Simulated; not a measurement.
# CCl2, HSE06: a self-consistent calculation at fixed positions

Program: an electronic-structure code (development build), plane waves with its own PAW datasets. The system is an isolated atom, molecule or cluster in a periodic box.

## Input

Lengths are in Å, energies in eV and positions fractional. Keys for the starting density, mixing and convergence are left out.

```yaml
crystal:
  lattice:
    - [11.781075, 0.0, 0.0]
    - [0.0, 11.781075, 0.0]
    - [0.0, 0.0, 11.781075]
  atoms:
    - { symbol: C, position: [0.5, 0.5, 0.5], spin: 1.0 }
    - { symbol: Cl, position: [0.5, 0.5, 0.649539649] }
    - { symbol: Cl, position: [0.5, 0.5, 0.350460351] }
kpoints:
  mp_grid: { grid: [1, 1, 1], shift: [0, 0, 0] }
magnetization:
  spin_polarized: true
scf:
  occupations: { method: gaussian, width: 0.0604 }
hamiltonian:
  pseudopotentials: { kind: paw }
  xc: hse06
basis:
  ecutwfc: 420
total_charge: -1
```

## Result

- Free energy: -2409.2224 eV per cell, -803.0741 eV per atom (its zero depends on the PAW datasets)
- Valence electrons: 19
- k-points at the start of the run: 1
- Spin: collinear
- Total spin moment of the cell: about 3.0 μB

Electrons near each atom are the smooth valence density's integral over a sphere (radii in Å: C 1.06, Cl 1.28). The spheres may overlap, only waves up to 11 Å⁻¹ are summed, and the values aren't ionic charges. The spin moments are the program's own, from other spheres that don't overlap.

| Atom | Electrons | Spin moment, μB |
|---|---|---|
| C 1 | 3.74 | 1.06 |
| Cl 2 | 6.38 | 0.20 |
| Cl 3 | 6.38 | 0.20 |

Long-wave Fourier components of the smooth valence density, as its integral over the cell times exp(-iG·r), in electrons:

| h k l | d, Å | Re | Im |
|---|---|---|---|
| 0 0 1 | 11.781 | -12.1 | 0.00 |
| 0 1 0 | 11.781 | -18.0 | 0.00 |
| 1 0 0 | 11.781 | -18.0 | 0.00 |
| 0 1 1 | 8.331 | 11.6 | 0.00 |
| 0 1 -1 | 8.331 | 11.6 | 0.00 |
| 1 0 1 | 8.331 | 11.6 | 0.00 |
| 1 0 -1 | 8.331 | 11.6 | 0.00 |
| 1 1 0 | 8.331 | 17.1 | 0.00 |
| 1 -1 0 | 8.331 | 17.1 | 0.00 |
| 1 1 1 | 6.802 | -11.0 | 0.00 |
| 1 1 -1 | 6.802 | -11.0 | 0.00 |
| 1 -1 1 | 6.802 | -11.0 | 0.00 |
| 1 -1 -1 | 6.802 | -11.0 | 0.00 |
| 0 0 2 | 5.891 | -0.31 | 0.00 |

This state isn't known to be the ground state.
